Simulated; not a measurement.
# O2Eu2Cl2, a composed functional +U: a self-consistent calculation at fixed positions

Program: an electronic-structure code (development build), plane waves with its own PAW datasets. The cell matches entry 1542170 of the Crystallography Open Database, at 0.977 times its volume per atom.

## Input

Lengths are in Å, energies in eV and positions fractional. Keys for the starting density, mixing and convergence are left out.

```yaml
crystal:
  lattice:
    - [3.9343503, 0.0, 0.0]
    - [0.0, 3.9343503, 0.0]
    - [0.0, 0.0, 6.64391748]
  atoms:
    - { symbol: O, position: [0.0, 0.0, 0.0] }
    - { symbol: O, position: [0.5, 0.5, 0.0] }
    - { symbol: Eu, position: [0.0, 0.5, 0.17], spin: 7.0 }
    - { symbol: Eu, position: [0.5, 0.0, 0.83], spin: 7.0 }
    - { symbol: Cl, position: [0.0, 0.5, 0.63] }
    - { symbol: Cl, position: [0.5, 0.0, 0.37] }
kpoints:
  mp_grid: { grid: [5, 5, 3], shift: [0.5, 0.5, 0.0] }
magnetization:
  spin_polarized: true
scf:
  occupations: { method: fermi_dirac }
  lower_state_search: "off"
hamiltonian:
  pseudopotentials: { kind: paw }
  xc:
    exchange: { pbe: { weight: 1.0, kappa: 1.056, mu: 0.1921 } }
    correlation: { pbe: 1.0 }
  hubbard:
    projectors: all-electron-ortho-atomic
    sites:
      - { species: Eu, l: f, u_eff: 3.78 }
      - { species: O, l: p, u_eff: 3.41 }
basis:
  ecutwfc: 420
```

## Result

- Free energy: -20765.4195 eV per cell, -3460.9033 eV per atom (its zero depends on the PAW datasets)
- Energy extrapolated to zero smearing: -20765.4177 eV per cell
- Valence electrons: 60
- k-points at the start of the run: 12
- Spin: collinear
- Total spin moment of the cell: about 12.0 μB

Electrons near each atom are the smooth valence density's integral over a sphere (radii in Å: O 0.95, Eu 1.40, Cl 1.28). The spheres may overlap, only waves up to 11 Å⁻¹ are summed, and the values aren't ionic charges. The spin moments are the program's own, from other spheres that don't overlap.

| Atom | Electrons | Spin moment, μB |
|---|---|---|
| O 1 | 5.81 | -0.07 |
| O 2 | 5.81 | -0.07 |
| Eu 3 | 14.72 | 5.87 |
| Eu 4 | 14.72 | 5.87 |
| Cl 5 | 6.27 | -0.02 |
| Cl 6 | 6.27 | -0.02 |

Long-wave Fourier components of the smooth valence density, as its integral over the cell times exp(-iG·r), in electrons:

| h k l | d, Å | Re | Im |
|---|---|---|---|
| 0 0 1 | 6.644 | 17.3 | 0.00 |
| 0 1 1 | 3.385 | 0.00 | 12.4 |
| 0 1 -1 | 3.385 | 0.00 | -12.4 |
| 1 0 1 | 3.385 | 0.00 | -12.4 |
| 1 0 -1 | 3.385 | 0.00 | 12.4 |
| 0 0 2 | 3.322 | -1.80 | 0.00 |
| 1 1 0 | 2.782 | -15.3 | 0.00 |
| 1 -1 0 | 2.782 | -15.3 | 0.00 |
| 1 1 1 | 2.566 | 4.08 | 0.00 |
| 1 1 -1 | 2.566 | 4.08 | 0.00 |
| 1 -1 1 | 2.566 | 4.08 | 0.00 |
| 1 -1 -1 | 2.566 | 4.08 | 0.00 |
| 0 1 2 | 2.538 | 0.00 | 19.0 |
| 0 1 -2 | 2.538 | 0.00 | -19.0 |

This state isn't known to be the ground state.
